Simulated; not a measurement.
# Si4Re2, PBE with spin-orbit coupling: a self-consistent calculation at fixed positions

Program: an electronic-structure code (development build), plane waves with its own PAW datasets. The cell is strained, with displaced atoms. It was generated, and needn't be a real material.

## Input

Lengths are in Å, energies in eV and positions fractional. Keys for the starting density, mixing and convergence are left out.

```yaml
crystal:
  lattice:
    - [1.587505, 1.610153, 3.851871]
    - [6.144732, -0.048286, 0.10342]
    - [1.460594, 1.625947, -3.806629]
  atoms:
    - { symbol: Si, position: [0.319385, 0.986183, 0.667184] }
    - { symbol: Si, position: [0.264387, 0.539027, 0.630804] }
    - { symbol: Si, position: [0.682984, 0.990636, 0.395522] }
    - { symbol: Si, position: [0.659653, 0.515777, 0.425532] }
    - { symbol: Re, position: [0.064867, 0.961553, 0.080746], spin: 2, spin_axis: [0.33275, 0.37042, -0.86722] }
    - { symbol: Re, position: [0.067541, 0.452395, 0.075481], spin: 2, spin_axis: [0.33275, 0.37042, -0.86722] }
kpoints:
  mp_grid: { grid: [6, 4, 6], shift: [0.5, 0.0, 0.5] }
magnetization:
  noncollinear: true
  spin_orbit: true
scf:
  occupations: { method: fermi_dirac }
hamiltonian:
  pseudopotentials: { kind: paw_fr }
  xc: pbe
basis:
  ecutwfc: 420
```

## Result

- Free energy: -24331.6579 eV per cell, -4055.2763 eV per atom (its zero depends on the PAW datasets)
- Energy extrapolated to zero smearing: -24331.6030 eV per cell
- Valence electrons: 46
- k-points at the start of the run: 144
- Spin: spinor wavefunctions, with every site's spin moment under 0.01 μB

Electrons near each atom are the smooth valence density's integral over a sphere (radii in Å: Si 1.40, Re 1.40). The spheres may overlap, only waves up to 11 Å⁻¹ are summed, and the values aren't ionic charges.

| Atom | Electrons |
|---|---|
| Si 1 | 4.04 |
| Si 2 | 4.15 |
| Si 3 | 4.19 |
| Si 4 | 4.42 |
| Re 5 | 14.35 |
| Re 6 | 14.22 |

Long-wave Fourier components of the smooth valence density, as the integral over the cell of the density times exp(-iG·r), in electrons:

| h k l | d, Å | Re | Im |
|---|---|---|---|
| 0 1 0 | 4.505 | 0.23 | 0.48 |
| 1 1 0 | 3.875 | -0.09 | -0.44 |
| 1 0 -1 | 3.828 | 18.0 | 0.73 |
| 0 1 1 | 3.803 | -0.02 | -1.59 |
| 0 0 1 | 3.003 | 11.4 | -7.36 |
| 1 0 0 | 2.995 | 13.6 | -6.99 |
| 1 1 -1 | 2.957 | -0.36 | -0.11 |
| 1 2 0 | 2.884 | 14.2 | 2.04 |
| 1 -1 -1 | 2.879 | -0.03 | 1.14 |
| 0 2 1 | 2.818 | 13.1 | 1.59 |
| 0 2 0 | 2.252 | 10.6 | 5.68 |
| 2 1 -1 | 2.233 | 0.08 | -0.09 |
| 1 2 1 | 2.219 | 11.0 | -4.08 |
| 1 -1 -2 | 2.192 | -0.03 | 0.63 |

This state isn't known to be the ground state.
